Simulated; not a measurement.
# Rh2Th, r2SCAN: a self-consistent calculation at fixed positions

Program: an electronic-structure code (development build), plane waves with its own PAW datasets. The cell is a crystal's, with a point defect. It was generated, and needn't be a real material.

## Input

Lengths are in Å, energies in eV and positions fractional. Keys for the starting density, mixing and convergence are left out.

```yaml
crystal:
  lattice:
    - [4.085791, -0.007181, -0.007186]
    - [-0.007181, 4.092029, 0.01269]
    - [-0.007186, 0.01269, 4.099889]
  atoms:
    - { symbol: Rh, position: [0.984794, 0.510632, 0.486925] }
    - { symbol: Rh, position: [0.509571, 0.024168, 0.518454] }
    - { symbol: Th, position: [0.99484, 0.00759, 0.01448] }
kpoints:
  mp_grid: { grid: [5, 5, 5], shift: [0.0, 0.5, 0.5] }
magnetization:
  spin_polarized: false
scf:
  occupations: { method: fermi_dirac }
  lower_state_search: "off"
hamiltonian:
  pseudopotentials: { kind: paw }
  xc: r2scan
basis:
  ecutwfc: 500
```

## Result

- Free energy: -26076.7540 eV per cell, -8692.2513 eV per atom (its zero depends on the PAW datasets)
- Energy extrapolated to zero smearing: -26076.7205 eV per cell
- Valence electrons: 46
- k-points at the start of the run: 63
- Spin: not polarised

Electrons near each atom are the smooth valence density's integral over a sphere (radii in Å: Rh 1.40, Th 1.40). The spheres may overlap, only waves up to 11 Å⁻¹ are summed, and the values aren't ionic charges.

| Atom | Electrons |
|---|---|
| Rh 1 | 16.34 |
| Rh 2 | 16.34 |
| Th 3 | 8.67 |

Long-wave Fourier components of the smooth valence density, as its integral over the cell times exp(-iG·r), in electrons:

| h k l | d, Å | Re | Im |
|---|---|---|---|
| 0 0 1 | 4.100 | -20.1 | -0.14 |
| 0 1 0 | 4.092 | 6.08 | -1.40 |
| 1 0 0 | 4.086 | 6.15 | 2.26 |
| 0 1 1 | 2.905 | 3.86 | 2.45 |
| 1 0 -1 | 2.899 | 3.47 | 0.91 |
| 1 -1 0 | 2.896 | -17.1 | -2.33 |
| 1 0 1 | 2.889 | 3.48 | -3.90 |
| 0 1 -1 | 2.887 | 3.36 | -1.04 |
| 1 1 0 | 2.886 | -17.0 | 1.85 |
| 1 -1 -1 | 2.373 | 18.8 | 2.76 |
| 1 1 1 | 2.362 | 18.4 | -1.99 |
| 1 -1 1 | 2.358 | 18.6 | 1.81 |
| 1 1 -1 | 2.358 | 18.8 | -1.11 |
| 0 0 2 | 2.050 | 14.4 | -0.64 |

This state isn't known to be the ground state.
